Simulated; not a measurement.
# Ti2S2, r2SCAN: a self-consistent calculation at fixed positions

Program: an electronic-structure code (development build), plane waves with its own PAW datasets. The cell is a known structure type with other elements put in, at an estimated volume. It was generated, and needn't be a real material.

## Input

Lengths are in Å, energies in eV and positions fractional. Keys for the starting density, mixing and convergence are left out.

```yaml
crystal:
  lattice:
    - [0.0, 2.601712, 2.601712]
    - [5.203424, 0.0, 5.203424]
    - [2.601712, 2.601712, 0.0]
  atoms:
    - { symbol: Ti, position: [0.0, 0.0, 0.0], spin: 1.0 }
    - { symbol: Ti, position: [0.0, 0.5, 0.0], spin: 1.0 }
    - { symbol: S, position: [0.5, 0.25, 0.5] }
    - { symbol: S, position: [0.5, 0.75, 0.5] }
kpoints:
  mp_grid: { grid: [6, 3, 6], shift: [0.0, 0.5, 0.0] }
magnetization:
  spin_polarized: true
scf:
  occupations: { method: cold, width: 0.1646 }
hamiltonian:
  pseudopotentials: { kind: paw }
  xc: r2scan
basis:
  ecutwfc: 500
```

## Result

- Free energy: -6825.8773 eV per cell, -1706.4693 eV per atom (its zero depends on the PAW datasets)
- Energy extrapolated to zero smearing: -6825.8764 eV per cell
- Valence electrons: 36
- k-points at the start of the run: 56 (the crystal's symmetry wasn't imposed)
- Spin: collinear
- Total spin moment of the cell: about 0.0 μB

Electrons near each atom are the smooth valence density's integral over a sphere (radii in Å: Ti 1.40, S 1.32). The spheres may overlap, only waves up to 11 Å⁻¹ are summed, and the values aren't ionic charges. The spin moments are the program's own, from other spheres that don't overlap.

| Atom | Electrons | Spin moment, μB |
|---|---|---|
| Ti 1 | 10.76 | -1.29 |
| Ti 2 | 10.76 | 1.29 |
| S 3 | 5.53 | 0.00 |
| S 4 | 5.53 | 0.00 |

Long-wave Fourier components of the smooth valence density, as the integral over the cell of the density times exp(-iG·r), in electrons:

| h k l | d, Å | Re | Im |
|---|---|---|---|
| 0 0 1 | 3.004 | 9.27 | 0.00 |
| 0 2 0 | 3.004 | 9.31 | 0.00 |
| 1 0 0 | 3.004 | 9.27 | 0.00 |
| 1 2 1 | 3.004 | 9.27 | 0.00 |
| 0 2 1 | 2.602 | 16.9 | 0.00 |
| 1 0 1 | 2.602 | 16.9 | 0.00 |
| 1 2 0 | 2.602 | 16.9 | 0.00 |
| 0 2 -1 | 1.840 | 9.76 | 0.00 |
| 1 0 -1 | 1.840 | 9.64 | 0.00 |
| 1 2 2 | 1.840 | 9.64 | 0.00 |
| 1 -2 0 | 1.840 | 9.76 | 0.00 |
| 1 4 1 | 1.840 | 9.76 | 0.00 |
| 2 2 1 | 1.840 | 9.64 | 0.00 |
| 0 2 2 | 1.569 | 6.55 | 0.00 |

This state isn't known to be the ground state.
